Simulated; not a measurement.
# PdClC4O4, B3LYP: a self-consistent calculation at fixed positions

Program: an electronic-structure code (development build), plane waves with its own PAW datasets. The system is an isolated atom, molecule or cluster in a periodic box.

## Input

Lengths are in Å, energies in eV and positions fractional. Keys for the starting density, mixing and convergence are left out.

```yaml
crystal:
  lattice:
    - [15.387468, 0.0, 0.0]
    - [0.0, 14.64317, 0.0]
    - [0.0, 0.0, 13.973559]
  atoms:
    - { symbol: Pd, position: [0.495807875, 0.443601574, 0.478000002] }
    - { symbol: Cl, position: [0.565142803, 0.361869352, 0.357795119] }
    - { symbol: C, position: [0.5017964, 0.578450437, 0.476523619] }
    - { symbol: O, position: [0.502457353, 0.658566337, 0.478426209] }
    - { symbol: C, position: [0.438843486, 0.379575963, 0.580560911] }
    - { symbol: O, position: [0.403142296, 0.341433663, 0.642204881] }
    - { symbol: C, position: [0.608095113, 0.444107324, 0.552162968] }
    - { symbol: O, position: [0.675081608, 0.441873937, 0.595970974] }
    - { symbol: C, position: [0.390238866, 0.448897344, 0.401179826] }
    - { symbol: O, position: [0.324918392, 0.447965442, 0.358319289] }
kpoints:
  mp_grid: { grid: [1, 1, 1], shift: [0, 0, 0] }
magnetization:
  spin_polarized: false
scf:
  occupations: { method: cold, width: 0.0259 }
hamiltonian:
  pseudopotentials: { kind: paw }
  xc: b3lyp
total_charge: 1
basis:
  ecutwfc: 420
```

## Result

- Free energy: -11344.1486 eV per cell, -1134.4149 eV per atom (its zero depends on the PAW datasets)
- Valence electrons: 64
- k-points at the start of the run: 1
- Spin: not polarised

Electrons near each atom are the smooth valence density's integral over a sphere (radii in Å: Pd 1.40, Cl 1.28, C 1.06, O 0.95). The spheres may overlap, only waves up to 11 Å⁻¹ are summed, and the values aren't ionic charges.

| Atom | Electrons |
|---|---|
| Pd 1 | 18.06 |
| Cl 2 | 6.15 |
| C 3 | 4.67 |
| O 4 | 5.88 |
| C 5 | 4.76 |
| O 6 | 5.90 |
| C 7 | 4.47 |
| O 8 | 5.82 |
| C 9 | 4.66 |
| O 10 | 5.88 |

Long-wave Fourier components of the smooth valence density, as its integral over the cell times exp(-iG·r), in electrons:

| h k l | d, Å | Re | Im |
|---|---|---|---|
| 1 0 0 | 15.387 | -52.8 | -2.36 |
| 0 1 0 | 14.643 | -51.2 | -18.6 |
| 0 0 1 | 13.974 | -52.9 | -4.94 |
| 1 1 0 | 10.608 | 39.9 | 15.5 |
| 1 -1 0 | 10.608 | 43.3 | -12.5 |
| 1 0 1 | 10.345 | 41.1 | 5.03 |
| 1 0 -1 | 10.345 | 48.4 | -3.80 |
| 0 1 1 | 10.109 | 43.4 | 17.6 |
| 0 1 -1 | 10.109 | 42.3 | 7.89 |
| 1 1 1 | 8.449 | -30.1 | -14.9 |
| 1 1 -1 | 8.449 | -39.8 | -4.36 |
| 1 -1 1 | 8.449 | -31.2 | 6.42 |
| 1 -1 -1 | 8.449 | -42.3 | 12.4 |
| 2 0 0 | 7.694 | 29.3 | 3.71 |

This state isn't known to be the ground state.
